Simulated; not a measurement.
# Rb2SeAs6, PBE: a self-consistent calculation at fixed positions

Program: an electronic-structure code (development build), plane waves with its own PAW datasets. The cell is a known structure type with other elements put in, then strained and with its atoms displaced. It was generated, and needn't be a real material.

## Input

Lengths are in Å, energies in eV and positions fractional. Keys for the starting density, mixing and convergence are left out.

```yaml
crystal:
  lattice:
    - [-0.074141, 5.02087, 4.698166]
    - [4.880533, -0.000257, 4.624282]
    - [4.746928, 4.813382, 0.133348]
  atoms:
    - { symbol: Rb, position: [0.270224, 0.230584, 0.254081] }
    - { symbol: Rb, position: [0.759203, 0.801726, 0.75364] }
    - { symbol: Se, position: [0.039894, 0.0277, 0.956837] }
    - { symbol: As, position: [0.766807, 0.267186, 0.219031] }
    - { symbol: As, position: [0.28242, 0.703014, 0.263387] }
    - { symbol: As, position: [0.24471, 0.761936, 0.75985] }
    - { symbol: As, position: [0.77039, 0.261635, 0.719696] }
    - { symbol: As, position: [0.206688, 0.258605, 0.792418] }
    - { symbol: As, position: [0.743483, 0.750798, 0.260337] }
kpoints:
  mp_grid: { grid: [3, 3, 4], shift: [0.0, 0.0, 0.0] }
magnetization:
  spin_polarized: false
scf:
  occupations: { method: cold, width: 0.0105 }
  lower_state_search: "off"
hamiltonian:
  pseudopotentials: { kind: paw }
  xc: pbe
basis:
  ecutwfc: 420
```

## Result

- Free energy: -41132.2654 eV per cell, -4570.2517 eV per atom (its zero depends on the PAW datasets)
- Energy extrapolated to zero smearing: -41132.2654 eV per cell
- Valence electrons: 124
- k-points at the start of the run: 19
- Spin: not polarised

Electrons near each atom are the smooth valence density's integral over a sphere (radii in Å: Rb 1.40, Se 1.40, As 1.40). The spheres may overlap, only waves up to 11 Å⁻¹ are summed, and the values aren't ionic charges.

| Atom | Electrons |
|---|---|
| Rb 1 | 7.55 |
| Rb 2 | 7.56 |
| Se 3 | 16.27 |
| As 4 | 13.81 |
| As 5 | 13.72 |
| As 6 | 13.95 |
| As 7 | 13.81 |
| As 8 | 14.79 |
| As 9 | 13.69 |

Long-wave Fourier components of the smooth valence density, as its integral over the cell times exp(-iG·r), in electrons:

| h k l | d, Å | Re | Im |
|---|---|---|---|
| 1 0 0 | 5.652 | 16.9 | -2.87 |
| 1 1 1 | 5.548 | 12.3 | -1.60 |
| 0 1 0 | 5.536 | 10.9 | -3.17 |
| 0 0 1 | 5.340 | 15.7 | 3.34 |
| 1 0 1 | 4.910 | 26.3 | 5.11 |
| 0 1 1 | 4.847 | 25.2 | 2.75 |
| 1 1 0 | 4.591 | 24.5 | -10.7 |
| 1 -1 0 | 3.526 | 0.23 | 7.89 |
| 2 1 1 | 3.430 | -1.41 | -8.56 |
| 1 1 2 | 3.378 | -0.99 | -6.45 |
| 1 2 1 | 3.357 | -2.52 | 0.62 |
| 1 0 -1 | 3.310 | -0.64 | -15.4 |
| 0 1 -1 | 3.282 | -1.10 | -13.0 |
| 2 0 1 | 3.008 | 18.1 | -3.48 |

This state isn't known to be the ground state.
